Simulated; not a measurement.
# Ca7O9Cd2, LDA: a self-consistent calculation at fixed positions

Program: an electronic-structure code (development build), plane waves with its own PAW datasets. The cell is a stack of two films. It was generated, and needn't be a real material.

## Input

Lengths are in Å, energies in eV and positions fractional. Keys for the starting density, mixing and convergence are left out.

```yaml
crystal:
  lattice:
    - [3.47588, 0.002197, 0.003811]
    - [1.736037, -3.005723, 0.003809]
    - [0.026564, -0.015319, 24.232686]
  atoms:
    - { symbol: Ca, position: [0.374967, 0.321184, 0.0774] }
    - { symbol: Ca, position: [0.653843, 0.732007, 0.174879] }
    - { symbol: Ca, position: [0.974574, 0.042151, 0.275669] }
    - { symbol: Ca, position: [0.315594, 0.348951, 0.371963] }
    - { symbol: Ca, position: [0.647133, 0.706101, 0.469078] }
    - { symbol: Ca, position: [0.979456, 0.044517, 0.574077] }
    - { symbol: Ca, position: [0.333194, 0.315254, 0.675685] }
    - { symbol: O, position: [0.705778, 0.636265, 0.026667] }
    - { symbol: O, position: [0.012235, 0.991112, 0.125454] }
    - { symbol: O, position: [0.325727, 0.345871, 0.228084] }
    - { symbol: O, position: [0.667086, 0.702762, 0.327738] }
    - { symbol: O, position: [0.991113, 0.047473, 0.423521] }
    - { symbol: O, position: [0.33643, 0.371667, 0.526436] }
    - { symbol: O, position: [0.635293, 0.678977, 0.635001] }
    - { symbol: Cd, position: [0.247522, 0.756129, 0.927966] }
    - { symbol: Cd, position: [0.556914, 0.056947, 0.799243] }
    - { symbol: O, position: [0.254826, 0.6962, 0.766318] }
    - { symbol: O, position: [0.527951, 0.039639, 0.89962] }
kpoints:
  mp_grid: { grid: [6, 6, 1], shift: [0.0, 0.0, 0.5] }
magnetization:
  spin_polarized: false
scf:
  occupations: { method: fermi_dirac }
  lower_state_search: "off"
hamiltonian:
  pseudopotentials: { kind: paw }
  xc: lda
basis:
  ecutwfc: 420
```

## Result

- Free energy: -33660.9577 eV per cell, -1870.0532 eV per atom (its zero depends on the PAW datasets)
- Energy extrapolated to zero smearing: -33660.8848 eV per cell
- Valence electrons: 164
- k-points at the start of the run: 20
- Spin: not polarised

Electrons near each atom are the smooth valence density's integral over a sphere (radii in Å: Ca 1.40, O 0.95, Cd 1.40). The spheres may overlap, only waves up to 11 Å⁻¹ are summed, and the values aren't ionic charges.

| Atom | Electrons |
|---|---|
| Ca 1 | 8.78 |
| Ca 2 | 8.84 |
| Ca 3 | 8.84 |
| Ca 4 | 8.91 |
| Ca 5 | 8.81 |
| Ca 6 | 8.76 |
| Ca 7 | 8.76 |
| O 8 | 5.46 |
| O 9 | 5.68 |
| O 10 | 5.67 |
| O 11 | 5.69 |
| O 12 | 5.69 |
| O 13 | 5.65 |
| O 14 | 5.67 |
| Cd 15 | 19.05 |
| Cd 16 | 18.86 |
| O 17 | 5.58 |
| O 18 | 5.65 |

Long-wave Fourier components of the smooth valence density, as its integral over the cell times exp(-iG·r), in electrons:

| h k l | d, Å | Re | Im |
|---|---|---|---|
| 0 0 1 | 24.233 | 4.21 | 4.36 |
| 0 0 2 | 12.116 | -3.72 | 11.1 |
| 0 0 3 | 8.078 | -8.46 | 3.13 |
| 0 0 4 | 6.058 | -5.43 | -0.80 |
| 0 0 5 | 4.846 | 0.36 | 8.33 |
| 0 0 6 | 4.039 | -14.7 | 18.1 |
| 0 0 7 | 3.462 | -33.3 | 1.50 |
| 0 0 8 | 3.029 | -22.8 | -27.5 |
| 1 0 0 | 3.011 | -23.4 | -12.1 |
| 1 1 0 | 3.008 | -2.85 | 12.8 |
| 0 1 0 | 3.007 | 13.6 | 8.77 |
| 1 0 1 | 2.989 | -0.96 | -25.2 |
| 1 0 -1 | 2.988 | -16.7 | 8.53 |
| 1 1 1 | 2.986 | -6.99 | 2.59 |

This state isn't known to be the ground state.
